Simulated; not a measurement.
# Br8Ag2, PBE: a self-consistent calculation at fixed positions

Program: an electronic-structure code (development build), plane waves with its own PAW datasets. The cell is a known structure type with other elements put in, then strained and with its atoms displaced. It was generated, and needn't be a real material.

## Input

Lengths are in Å, energies in eV and positions fractional. Keys for the starting density, mixing and convergence are left out.

```yaml
crystal:
  lattice:
    - [-0.025845, 7.073654, 0.026254]
    - [6.243101, -3.559521, 0.019282]
    - [-0.621118, 3.515294, -6.366096]
  atoms:
    - { symbol: Br, position: [0.15215, 0.217306, 0.884378] }
    - { symbol: Br, position: [0.782053, 0.794058, 0.220584] }
    - { symbol: Br, position: [0.289671, 0.721143, 0.178411] }
    - { symbol: Br, position: [0.752529, 0.295687, 0.818827] }
    - { symbol: Br, position: [0.244399, 0.68336, 0.714513] }
    - { symbol: Br, position: [0.237125, 0.259774, 0.293949] }
    - { symbol: Br, position: [0.723653, 0.233446, 0.276526] }
    - { symbol: Br, position: [0.770912, 0.725085, 0.697327] }
    - { symbol: Ag, position: [0.27155, 0.021886, 0.982455] }
    - { symbol: Ag, position: [0.769081, 0.042809, 0.973073] }
kpoints:
  mp_grid: { grid: [3, 3, 3], shift: [0.0, 0.5, 0.0] }
magnetization:
  spin_polarized: false
scf:
  occupations: { method: fermi_dirac }
  lower_state_search: "off"
hamiltonian:
  pseudopotentials: { kind: paw }
  xc: pbe
basis:
  ecutwfc: 420
```

## Result

- Free energy: -37442.7660 eV per cell, -3744.2766 eV per atom (its zero depends on the PAW datasets)
- Energy extrapolated to zero smearing: -37442.5638 eV per cell
- Valence electrons: 94
- k-points at the start of the run: 14
- Spin: not polarised

Electrons near each atom are the smooth valence density's integral over a sphere (radii in Å: Br 1.40, Ag 1.40). The spheres may overlap, only waves up to 11 Å⁻¹ are summed, and the values aren't ionic charges.

| Atom | Electrons |
|---|---|
| Br 1 | 6.37 |
| Br 2 | 5.88 |
| Br 3 | 5.86 |
| Br 4 | 6.00 |
| Br 5 | 5.90 |
| Br 6 | 6.01 |
| Br 7 | 6.20 |
| Br 8 | 5.93 |
| Ag 9 | 18.17 |
| Ag 10 | 18.58 |

Long-wave Fourier components of the smooth valence density, as its integral over the cell times exp(-iG·r), in electrons:

| h k l | d, Å | Re | Im |
|---|---|---|---|
| 0 0 1 | 6.376 | 38.3 | 2.71 |
| 0 1 0 | 6.199 | 30.3 | -7.15 |
| 1 -1 1 | 5.647 | -1.89 | -0.98 |
| 1 0 0 | 5.644 | 3.15 | 0.99 |
| 1 -1 0 | 5.459 | -2.03 | 3.99 |
| 1 0 1 | 5.403 | -0.76 | 1.26 |
| 0 1 -1 | 4.685 | 32.0 | -9.55 |
| 0 1 1 | 4.237 | 28.6 | -8.26 |
| 1 0 -1 | 3.587 | 2.58 | -4.19 |
| 1 -1 2 | 3.572 | -1.06 | -0.42 |
| 2 -1 1 | 3.537 | -27.4 | -2.26 |
| 1 -2 1 | 3.524 | -2.27 | 0.29 |
| 1 1 0 | 3.508 | 2.51 | -0.50 |
| 1 -1 -1 | 3.431 | -3.06 | 2.61 |

This state isn't known to be the ground state.
